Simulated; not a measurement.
# In2Sn2Ca, a composed functional: a self-consistent calculation at fixed positions

Program: an electronic-structure code (development build), plane waves with its own PAW datasets. The cell is a known structure type with other elements put in, at an estimated volume. It was generated, and needn't be a real material.

## Input

Lengths are in Å, energies in eV and positions fractional. Keys for the starting density, mixing and convergence are left out.

```yaml
crystal:
  lattice:
    - [2.332078, 4.039275, 0.0]
    - [-2.332078, 4.039275, 0.0]
    - [0.0, 0.0, 7.621767]
  atoms:
    - { symbol: In, position: [0.3333, 0.3334, 0.6297] }
    - { symbol: In, position: [0.6667, 0.6666, 0.3703] }
    - { symbol: Sn, position: [0.3333, 0.3334, 0.2387] }
    - { symbol: Sn, position: [0.6667, 0.6666, 0.7613] }
    - { symbol: Ca, position: [0.0, 0.0, 0.0] }
kpoints:
  mp_grid: { grid: [3, 3, 1], shift: [0, 0, 0] }
magnetization:
  spin_polarized: false
scf:
  occupations: { method: fermi_dirac }
hamiltonian:
  pseudopotentials: { kind: paw }
  xc: { preset: r2scan0, exx: 0.125 }
basis:
  ecutwfc: 500
```

## Result

The hybrid ran on the mesh above. Its free energy and density were then corrected to a 5×5×3 mesh, by adding the change that an r2SCAN run showed between the two meshes.

- Free energy: -25123.7218 eV per cell, -5024.7444 eV per atom (its zero depends on the PAW datasets)
- Valence electrons: 64
- k-points at the start of the run: 4
- Spin: not polarised

Electrons near each atom are the smooth valence density's integral over a sphere (radii in Å: In 1.40, Sn 1.40, Ca 1.40). The spheres may overlap, only waves up to 11 Å⁻¹ are summed, and the values aren't ionic charges.

| Atom | Electrons |
|---|---|
| In 1 | 11.46 |
| In 2 | 11.46 |
| Sn 3 | 12.38 |
| Sn 4 | 12.38 |
| Ca 5 | 8.35 |

Long-wave Fourier components of the smooth valence density, as its integral over the cell times exp(-iG·r), in electrons:

| h k l | d, Å | Re | Im |
|---|---|---|---|
| 0 0 1 | 7.622 | -5.47 | 0.00 |
| 0 1 0 | 4.039 | -12.7 | 0.00 |
| 1 1 0 | 4.039 | -12.7 | 0.00 |
| 1 0 0 | 4.039 | -12.7 | 0.00 |
| 0 0 2 | 3.811 | -13.9 | 0.00 |
| 0 1 1 | 3.569 | 6.24 | 0.00 |
| 0 1 -1 | 3.569 | 16.8 | 0.00 |
| 1 1 1 | 3.569 | 16.8 | 0.00 |
| 1 1 -1 | 3.569 | 6.23 | 0.00 |
| 1 0 1 | 3.569 | 6.23 | 0.00 |
| 1 0 -1 | 3.569 | 16.8 | 0.00 |
| 0 1 2 | 2.772 | -0.88 | 0.00 |
| 0 1 -2 | 2.772 | 27.1 | 0.00 |
| 1 1 2 | 2.772 | 27.1 | 0.00 |

This state isn't known to be the ground state.
